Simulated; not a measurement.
# Pt3Sn, PBE with spin-orbit coupling: a self-consistent calculation at fixed positions

Program: an electronic-structure code (development build), plane waves with its own PAW datasets. The cell matches entry 1523555 of the Crystallography Open Database, at 1.049 times its volume per atom.

## Input

Lengths are in Å, energies in eV and positions fractional. Keys for the starting density, mixing and convergence are left out.

```yaml
crystal:
  lattice:
    - [4.063883, 0.0, 0.0]
    - [0.0, 4.063883, 0.0]
    - [0.0, 0.0, 4.063883]
  atoms:
    - { symbol: Pt, position: [0.0, 0.5, 0.5] }
    - { symbol: Pt, position: [0.5, 0.0, 0.5] }
    - { symbol: Pt, position: [0.5, 0.5, 0.0] }
    - { symbol: Sn, position: [0.0, 0.0, 0.0] }
kpoints:
  mp_grid: { grid: [5, 5, 5], shift: [0.0, 0.0, 0.0] }
magnetization:
  noncollinear: true
  spin_orbit: true
scf:
  occupations: { method: fermi_dirac }
hamiltonian:
  pseudopotentials: { kind: paw_fr }
  xc: pbe
basis:
  ecutwfc: 420
```

## Result

- Free energy: -43700.6461 eV per cell, -10925.1615 eV per atom (its zero depends on the PAW datasets)
- Energy extrapolated to zero smearing: -43700.6227 eV per cell
- Valence electrons: 68
- k-points at the start of the run: 10
- Spin: spinor wavefunctions, with every site's spin moment under 0.01 μB

Electrons near each atom are the smooth valence density's integral over a sphere (radii in Å: Pt 1.40, Sn 1.40). The spheres may overlap, only waves up to 11 Å⁻¹ are summed, and the values aren't ionic charges.

| Atom | Electrons |
|---|---|
| Pt 1 | 16.99 |
| Pt 2 | 16.99 |
| Pt 3 | 16.99 |
| Sn 4 | 12.32 |

Long-wave Fourier components of the smooth valence density, as its integral over the cell times exp(-iG·r), in electrons:

| h k l | d, Å | Re | Im |
|---|---|---|---|
| 0 0 1 | 4.064 | -3.47 | 0.00 |
| 0 1 0 | 4.064 | -3.47 | 0.00 |
| 1 0 0 | 4.064 | -3.47 | 0.00 |
| 0 1 1 | 2.874 | -2.60 | 0.00 |
| 0 1 -1 | 2.874 | -2.60 | 0.00 |
| 1 0 1 | 2.874 | -2.60 | 0.00 |
| 1 0 -1 | 2.874 | -2.60 | 0.00 |
| 1 1 0 | 2.874 | -2.60 | 0.00 |
| 1 -1 0 | 2.874 | -2.60 | 0.00 |
| 1 1 1 | 2.346 | 30.8 | 0.00 |
| 1 1 -1 | 2.346 | 30.8 | 0.00 |
| 1 -1 1 | 2.346 | 30.8 | 0.00 |
| 1 -1 -1 | 2.346 | 30.8 | 0.00 |
| 0 0 2 | 2.032 | 24.9 | 0.00 |

This state isn't known to be the ground state.
